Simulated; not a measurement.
# AlO2Cu, r2SCAN +U with spin-orbit coupling: a self-consistent calculation at fixed positions

Program: an electronic-structure code (development build), plane waves with its own PAW datasets. The cell is strained, with displaced atoms. It was generated, and needn't be a real material.

## Input

Lengths are in Å, energies in eV and positions fractional. Keys for the starting density, mixing and convergence are left out.

```yaml
crystal:
  lattice:
    - [0.019939, -1.40258, 2.435259]
    - [0.674266, -1.36145, -2.504314]
    - [5.149269, 1.344962, 2.542318]
  atoms:
    - { symbol: Al, position: [0.519314, 0.519099, 0.500504] }
    - { symbol: O, position: [0.886145, 0.120298, 0.354652] }
    - { symbol: O, position: [0.125924, 0.887913, 0.644563] }
    - { symbol: Cu, position: [0.990809, 0.002375, 0.996814], spin: 1, spin_axis: [0.87304, 0.22803, 0.43104] }
kpoints:
  mp_grid: { grid: [7, 7, 3], shift: [0.5, 0.5, 0.5] }
magnetization:
  noncollinear: true
  spin_orbit: true
scf:
  occupations: { method: fermi_dirac, width: 0.044 }
hamiltonian:
  pseudopotentials: { kind: paw_fr }
  xc: r2scan
  hubbard:
    projectors: all-electron-ortho-atomic
    sites: [{ species: Cu, l: d, u_eff: 2.08 }]
basis:
  ecutwfc: 500
```

## Result

- Free energy: -8309.8658 eV per cell, -2077.4665 eV per atom (its zero depends on the PAW datasets)
- Energy extrapolated to zero smearing: -8309.8658 eV per cell
- Valence electrons: 34
- k-points at the start of the run: 147
- Spin: spinor wavefunctions, with every site's spin moment under 0.01 μB

Electrons near each atom are the smooth valence density's integral over a sphere (radii in Å: Al 1.40, O 0.95, Cu 1.40). The spheres may overlap, only waves up to 11 Å⁻¹ are summed, and the values aren't ionic charges.

| Atom | Electrons |
|---|---|
| Al 1 | 4.73 |
| O 2 | 5.94 |
| O 3 | 5.95 |
| Cu 4 | 18.50 |

Eigenvalues of the Hubbard occupation matrices (spin and orbital together):

- Cu 4 3d: 0.89 0.89 0.99 0.99 0.99 0.99 1.00 1.00 1.00 1.00

Long-wave Fourier components of the smooth valence density, as the integral over the cell of the density times exp(-iG·r), in electrons:

| h k l | d, Å | Re | Im |
|---|---|---|---|
| 0 0 1 | 5.606 | 8.72 | 0.33 |
| 0 0 2 | 2.803 | 12.4 | 0.56 |
| 0 1 0 | 2.489 | 19.0 | -0.32 |
| 1 -1 1 | 2.472 | 18.8 | 1.16 |
| 0 1 -1 | 2.430 | 13.7 | -0.49 |
| 1 0 0 | 2.393 | 18.4 | 0.55 |
| 1 -1 0 | 2.366 | 13.5 | 0.92 |
| 1 0 1 | 2.334 | 13.4 | 0.95 |
| 1 -1 2 | 2.170 | 5.29 | 1.42 |
| 0 1 1 | 2.146 | 5.38 | 0.21 |
| 1 0 -1 | 2.088 | 5.33 | 0.70 |
| 0 1 -2 | 2.038 | 6.38 | -0.48 |
| 1 0 2 | 1.976 | 6.27 | 1.27 |
| 1 -1 -1 | 1.972 | 6.31 | 0.67 |

This state isn't known to be the ground state.
